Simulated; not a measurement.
# Pb2Ni3S2, PBE: a self-consistent calculation at fixed positions

Program: an electronic-structure code (development build), plane waves with its own PAW datasets. The cell is strained, with displaced atoms. It was generated, and needn't be a real material.

## Input

Lengths are in Å, energies in eV and positions fractional. Keys for the starting density, mixing and convergence are left out.

```yaml
crystal:
  lattice:
    - [2.744594, -1.5348, -4.346345]
    - [-0.025818, 3.154509, -4.392172]
    - [2.762487, 1.515319, 4.36419]
  atoms:
    - { symbol: Pb, position: [0.992341, 0.00376, 0.99109] }
    - { symbol: Pb, position: [0.499174, 0.509534, 0.495444] }
    - { symbol: Ni, position: [0.494467, 0.99795, 0.495889] }
    - { symbol: Ni, position: [0.008621, 0.490857, 0.487278] }
    - { symbol: Ni, position: [0.994212, 0.001198, 0.498682] }
    - { symbol: S, position: [0.286751, 0.289026, 0.857277] }
    - { symbol: S, position: [0.720235, 0.704408, 0.1447] }
kpoints:
  mp_grid: { grid: [4, 4, 4], shift: [0.0, 0.5, 0.5] }
magnetization:
  spin_polarized: false
scf:
  occupations: { method: gaussian, width: 0.0188 }
  lower_state_search: "off"
hamiltonian:
  pseudopotentials: { kind: paw }
  xc: pbe
basis:
  ecutwfc: 420
```

## Result

- Free energy: -43137.7045 eV per cell, -6162.5292 eV per atom (its zero depends on the PAW datasets)
- Energy extrapolated to zero smearing: -43137.7038 eV per cell
- Valence electrons: 94
- k-points at the start of the run: 32
- Spin: not polarised

Electrons near each atom are the smooth valence density's integral over a sphere (radii in Å: Pb 1.40, Ni 1.38, S 1.32). The spheres may overlap, only waves up to 11 Å⁻¹ are summed, and the values aren't ionic charges.

| Atom | Electrons |
|---|---|
| Pb 1 | 12.12 |
| Pb 2 | 12.16 |
| Ni 3 | 18.07 |
| Ni 4 | 18.04 |
| Ni 5 | 18.01 |
| S 6 | 5.50 |
| S 7 | 5.53 |

Long-wave Fourier components of the smooth valence density, as its integral over the cell times exp(-iG·r), in electrons:

| h k l | d, Å | Re | Im |
|---|---|---|---|
| 1 0 0 | 4.455 | 14.0 | -0.35 |
| 0 0 1 | 4.447 | -42.0 | -1.55 |
| 0 1 0 | 4.429 | 13.6 | -0.49 |
| 1 1 -1 | 4.367 | 14.0 | -0.67 |
| 0 1 -1 | 3.876 | -3.24 | -1.65 |
| 1 1 0 | 3.840 | -2.97 | -0.60 |
| 1 0 -1 | 3.779 | -2.89 | 1.53 |
| 1 0 1 | 2.753 | 3.30 | 0.71 |
| 1 -1 0 | 2.722 | 4.74 | 2.46 |
| 0 1 1 | 2.706 | 2.79 | 1.30 |
| 1 2 -1 | 2.703 | 4.49 | -0.66 |
| 1 1 -2 | 2.690 | 3.15 | 0.95 |
| 2 1 -1 | 2.681 | 4.34 | -3.62 |
| 1 -1 1 | 2.348 | 13.6 | -0.32 |

This state isn't known to be the ground state.
